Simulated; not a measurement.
# I6Cs2Cu, PBE: a self-consistent calculation at fixed positions

Program: an electronic-structure code (development build), plane waves with its own PAW datasets. The cell is a known structure type with other elements put in, then strained and with its atoms displaced. It was generated, and needn't be a real material.

## Input

Lengths are in Å, energies in eV and positions fractional. Keys for the starting density, mixing and convergence are left out.

```yaml
crystal:
  lattice:
    - [-3.806266, 3.786154, 5.217298]
    - [4.088961, -3.967381, 5.545564]
    - [4.065923, 4.227038, -5.345532]
  atoms:
    - { symbol: I, position: [0.203438, 0.204023, 0.0056] }
    - { symbol: I, position: [0.802557, 0.799806, 0.998461] }
    - { symbol: I, position: [0.212625, 0.188861, 0.392254] }
    - { symbol: I, position: [0.19771, 0.806049, 0.989605] }
    - { symbol: I, position: [0.801597, 0.801176, 0.609662] }
    - { symbol: I, position: [0.79923, 0.192457, 0.996025] }
    - { symbol: Cs, position: [0.747047, 0.246652, 0.494877] }
    - { symbol: Cs, position: [0.241734, 0.74151, 0.490149] }
    - { symbol: Cu, position: [0.001431, 0.996458, 0.995208] }
kpoints:
  mp_grid: { grid: [3, 3, 3], shift: [0.5, 0.5, 0.5] }
magnetization:
  spin_polarized: false
scf:
  occupations: { method: fermi_dirac }
  lower_state_search: "off"
hamiltonian:
  pseudopotentials: { kind: paw }
  xc: pbe
basis:
  ecutwfc: 420
```

## Result

- Free energy: -63039.7223 eV per cell, -7004.4136 eV per atom (its zero depends on the PAW datasets)
- Energy extrapolated to zero smearing: -63039.6204 eV per cell
- Valence electrons: 139
- k-points at the start of the run: 14
- Spin: not polarised

Electrons near each atom are the smooth valence density's integral over a sphere (radii in Å: I 1.40, Cs 1.40, Cu 1.40). The spheres may overlap, only waves up to 11 Å⁻¹ are summed, and the values aren't ionic charges.

| Atom | Electrons |
|---|---|
| I 1 | 15.39 |
| I 2 | 15.40 |
| I 3 | 15.29 |
| I 4 | 15.42 |
| I 5 | 15.33 |
| I 6 | 15.34 |
| Cs 7 | 6.69 |
| Cs 8 | 6.69 |
| Cu 9 | 20.92 |

Long-wave Fourier components of the smooth valence density, as its integral over the cell times exp(-iG·r), in electrons:

| h k l | d, Å | Re | Im |
|---|---|---|---|
| 0 1 0 | 6.656 | 47.4 | 0.65 |
| 0 1 -1 | 6.527 | 48.0 | -0.21 |
| 1 0 -1 | 6.328 | 47.8 | -1.51 |
| 1 0 0 | 6.310 | 44.4 | -0.60 |
| 0 0 1 | 5.899 | 40.0 | 1.00 |
| 1 -1 0 | 5.524 | 39.5 | -2.99 |
| 1 1 -1 | 5.374 | 38.7 | -1.27 |
| 1 -1 -1 | 4.067 | 12.4 | 0.77 |
| 1 -1 1 | 3.999 | 10.6 | 0.64 |
| 1 1 0 | 3.996 | 9.61 | 2.14 |
| 0 2 -1 | 3.973 | 11.5 | 3.06 |
| 1 1 -2 | 3.949 | 11.6 | -2.68 |
| 2 0 -1 | 3.742 | 9.27 | -1.54 |
| 0 1 1 | 3.554 | 9.75 | 0.54 |

This state isn't known to be the ground state.
